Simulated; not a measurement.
# Ru2Al2, a composed functional: a self-consistent calculation at fixed positions

Program: an electronic-structure code (development build), plane waves with its own PAW datasets. The cell is strained, with displaced atoms. It was generated, and needn't be a real material.

## Input

Lengths are in Å, energies in eV and positions fractional. Keys for the starting density, mixing and convergence are left out.

```yaml
crystal:
  lattice:
    - [5.936862, -0.005285, 0.033919]
    - [-0.002642, 3.093525, 0.040946]
    - [0.016959, 0.040946, 2.980926]
  atoms:
    - { symbol: Ru, position: [0.256304, 0.545682, 0.571681] }
    - { symbol: Ru, position: [0.743748, 0.54704, 0.534699] }
    - { symbol: Al, position: [0.002333, 0.046825, 0.971136] }
    - { symbol: Al, position: [0.487232, 0.844064, 0.040556] }
kpoints:
  mp_grid: { grid: [2, 4, 4], shift: [0, 0, 0] }
magnetization:
  spin_polarized: false
scf:
  occupations: { method: fermi_dirac, width: 0.0111 }
hamiltonian:
  pseudopotentials: { kind: paw }
  xc:
    exchange: pbe
    correlation: pbe
    exx: { coeff: 0.267, omega: 0.245 }
basis:
  ecutwfc: 420
```

## Result

The hybrid ran on the mesh above. Its free energy and density were then corrected to a 3×6×6 mesh, by adding the change that a PBE run showed between the two meshes.

- Free energy: -12838.1094 eV per cell, -3209.5274 eV per atom (its zero depends on the PAW datasets)
- Valence electrons: 38
- k-points at the start of the run: 20
- Spin: not polarised

Electrons near each atom are the smooth valence density's integral over a sphere (radii in Å: Ru 1.40, Al 1.40). The spheres may overlap, only waves up to 11 Å⁻¹ are summed, and the values aren't ionic charges.

| Atom | Electrons |
|---|---|
| Ru 1 | 15.60 |
| Ru 2 | 15.43 |
| Al 3 | 2.56 |
| Al 4 | 3.22 |

Long-wave Fourier components of the smooth valence density, as its integral over the cell times exp(-iG·r), in electrons:

| h k l | d, Å | Re | Im |
|---|---|---|---|
| 1 0 0 | 5.937 | -1.12 | -0.20 |
| 0 1 0 | 3.093 | -18.3 | 6.21 |
| 0 0 1 | 2.980 | -17.2 | 6.35 |
| 2 0 0 | 2.968 | -18.1 | 0.09 |
| 1 -1 0 | 2.745 | 0.88 | 0.69 |
| 1 1 0 | 2.741 | 0.81 | -0.63 |
| 1 0 1 | 2.676 | 2.57 | -0.77 |
| 1 0 -1 | 2.651 | -1.25 | -0.60 |
| 0 1 1 | 2.175 | 10.5 | -7.62 |
| 2 -1 0 | 2.144 | 12.0 | 3.66 |
| 2 1 0 | 2.139 | 12.0 | -3.69 |
| 0 1 -1 | 2.118 | 12.4 | 0.50 |
| 2 0 1 | 2.115 | 11.4 | -4.04 |
| 2 0 -1 | 2.091 | 11.4 | 4.01 |

This state isn't known to be the ground state.
